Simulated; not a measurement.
# O, a composed functional: a self-consistent calculation at fixed positions

Program: an electronic-structure code (development build), plane waves with its own PAW datasets. The system is an isolated atom, molecule or cluster in a periodic box.

## Input

Lengths are in Å, energies in eV and positions fractional. Keys for the starting density, mixing and convergence are left out.

```yaml
crystal:
  lattice:
    - [8.104653, 0.0, 0.0]
    - [0.0, 8.897095, 0.0]
    - [0.0, 0.0, 8.828273]
  atoms:
    - { symbol: O, position: [0.5, 0.5, 0.5], spin: 2.0 }
kpoints:
  mp_grid: { grid: [1, 1, 1], shift: [0, 0, 0] }
magnetization:
  spin_polarized: true
scf:
  occupations: { method: gaussian, width: 0.0222 }
hamiltonian:
  pseudopotentials: { kind: paw }
  xc:
    exchange: pbe
    correlation: pbe
    exx: { coeff: 0.233, omega: 0.288 }
basis:
  ecutwfc: 420
```

## Result

- Free energy: -561.9289 eV per cell, -561.9289 eV per atom (its zero depends on the PAW datasets)
- Valence electrons: 6
- Spin: collinear
- Total spin moment of the cell: about 2.0 μB

Electrons near each atom are the smooth valence density's integral over a sphere (radii in Å: O 0.95). The spheres may overlap, only waves up to 11 Å⁻¹ are summed, and the values aren't ionic charges. The spin moments are the program's own, from other spheres that don't overlap.

| Atom | Electrons | Spin moment, μB |
|---|---|---|
| O 1 | 5.04 | 2.00 |

Long-wave Fourier components of the smooth valence density, as its integral over the cell times exp(-iG·r), in electrons:

| h k l | d, Å | Re | Im |
|---|---|---|---|
| 0 1 0 | 8.897 | -5.75 | 0.00 |
| 0 0 1 | 8.828 | -5.72 | 0.00 |
| 1 0 0 | 8.105 | -5.72 | 0.00 |
| 0 1 1 | 6.267 | 5.53 | 0.00 |
| 0 1 -1 | 6.267 | 5.43 | 0.00 |
| 1 1 0 | 5.992 | 5.48 | 0.00 |
| 1 -1 0 | 5.992 | 5.48 | 0.00 |
| 1 0 1 | 5.970 | 5.45 | 0.00 |
| 1 0 -1 | 5.970 | 5.45 | 0.00 |
| 1 1 1 | 4.958 | -5.28 | 0.00 |
| 1 1 -1 | 4.958 | -5.18 | 0.00 |
| 1 -1 1 | 4.958 | -5.18 | 0.00 |
| 1 -1 -1 | 4.958 | -5.28 | 0.00 |
| 0 2 0 | 4.449 | 5.07 | 0.00 |

This state isn't known to be the ground state.
